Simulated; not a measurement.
# Sn3Nd2Ni4, a composed functional +U: a self-consistent calculation at fixed positions

Program: an electronic-structure code (development build), plane waves with its own PAW datasets. The cell is a crystal's, with a point defect. It was generated, and needn't be a real material.

## Input

Lengths are in Å, energies in eV and positions fractional. Keys for the starting density, mixing and convergence are left out.

```yaml
crystal:
  lattice:
    - [-2.221204, 6.831588, 5.129545]
    - [4.500247, 0.024414, -0.006715]
    - [2.270033, 2.197535, -5.004097]
  atoms:
    - { symbol: Sn, position: [0.189735, 0.356071, 0.415542] }
    - { symbol: Sn, position: [0.704849, 0.376458, 0.950592] }
    - { symbol: Sn, position: [0.325907, 0.665621, 0.062541] }
    - { symbol: Nd, position: [0.995848, 0.972387, 0.013315] }
    - { symbol: Nd, position: [0.504748, 0.984835, 0.536849] }
    - { symbol: Ni, position: [0.389482, 0.262395, 0.877728] }
    - { symbol: Ni, position: [0.850064, 0.207938, 0.413] }
    - { symbol: Ni, position: [0.130308, 0.758453, 0.613874] }
    - { symbol: Ni, position: [0.60608, 0.661401, 0.187466] }
kpoints:
  mp_grid: { grid: [2, 5, 4], shift: [0.5, 0.5, 0.5] }
magnetization:
  spin_polarized: false
scf:
  occupations: { method: fermi_dirac }
hamiltonian:
  pseudopotentials: { kind: paw }
  xc: { exchange: { b88: 0.19, rpbe: 0.81 }, correlation: pbe }
  hubbard:
    projectors: all-electron-ortho-atomic
    sites: [{ species: Nd, l: f, u: 4.47, j: 0.7 }]
basis:
  ecutwfc: 420
```

## Result

- Free energy: -56167.9514 eV per cell, -6240.8835 eV per atom (its zero depends on the PAW datasets)
- Energy extrapolated to zero smearing: -56167.7272 eV per cell
- Valence electrons: 142
- k-points at the start of the run: 20
- Spin: not polarised

Electrons near each atom are the smooth valence density's integral over a sphere (radii in Å: Sn 1.40, Nd 1.40, Ni 1.38). The spheres may overlap, only waves up to 11 Å⁻¹ are summed, and the values aren't ionic charges.

| Atom | Electrons |
|---|---|
| Sn 1 | 12.51 |
| Sn 2 | 12.32 |
| Sn 3 | 12.64 |
| Nd 4 | 11.49 |
| Nd 5 | 11.49 |
| Ni 6 | 17.55 |
| Ni 7 | 17.22 |
| Ni 8 | 17.43 |
| Ni 9 | 17.44 |

Eigenvalues of the Hubbard occupation matrices (for one spin):

- Nd 4 4f: 0.00 0.00 0.00 0.01 0.01 0.75 0.96
- Nd 5 4f: 0.00 0.01 0.01 0.01 0.01 0.72 0.96

Long-wave Fourier components of the smooth valence density, as its integral over the cell times exp(-iG·r), in electrons:

| h k l | d, Å | Re | Im |
|---|---|---|---|
| 1 0 0 | 8.324 | -9.66 | -9.35 |
| 0 0 1 | 5.312 | 3.57 | -6.69 |
| 1 0 -1 | 5.031 | -40.0 | 3.09 |
| 2 0 0 | 4.162 | -3.37 | -4.76 |
| 1 -1 -1 | 4.113 | -3.20 | -5.70 |
| 0 1 0 | 4.103 | -5.52 | -5.68 |
| 1 0 1 | 4.075 | -3.32 | 4.80 |
| 0 1 1 | 3.958 | -7.67 | 13.0 |
| 1 -1 0 | 3.921 | -0.21 | 3.09 |
| 2 0 -1 | 3.715 | 6.41 | 8.30 |
| 1 1 0 | 3.479 | 22.9 | 1.18 |
| 2 -1 -1 | 3.465 | 13.9 | 7.09 |
| 1 1 1 | 3.204 | -16.2 | -6.56 |
| 2 -1 0 | 3.169 | -15.9 | 1.10 |

This state isn't known to be the ground state.
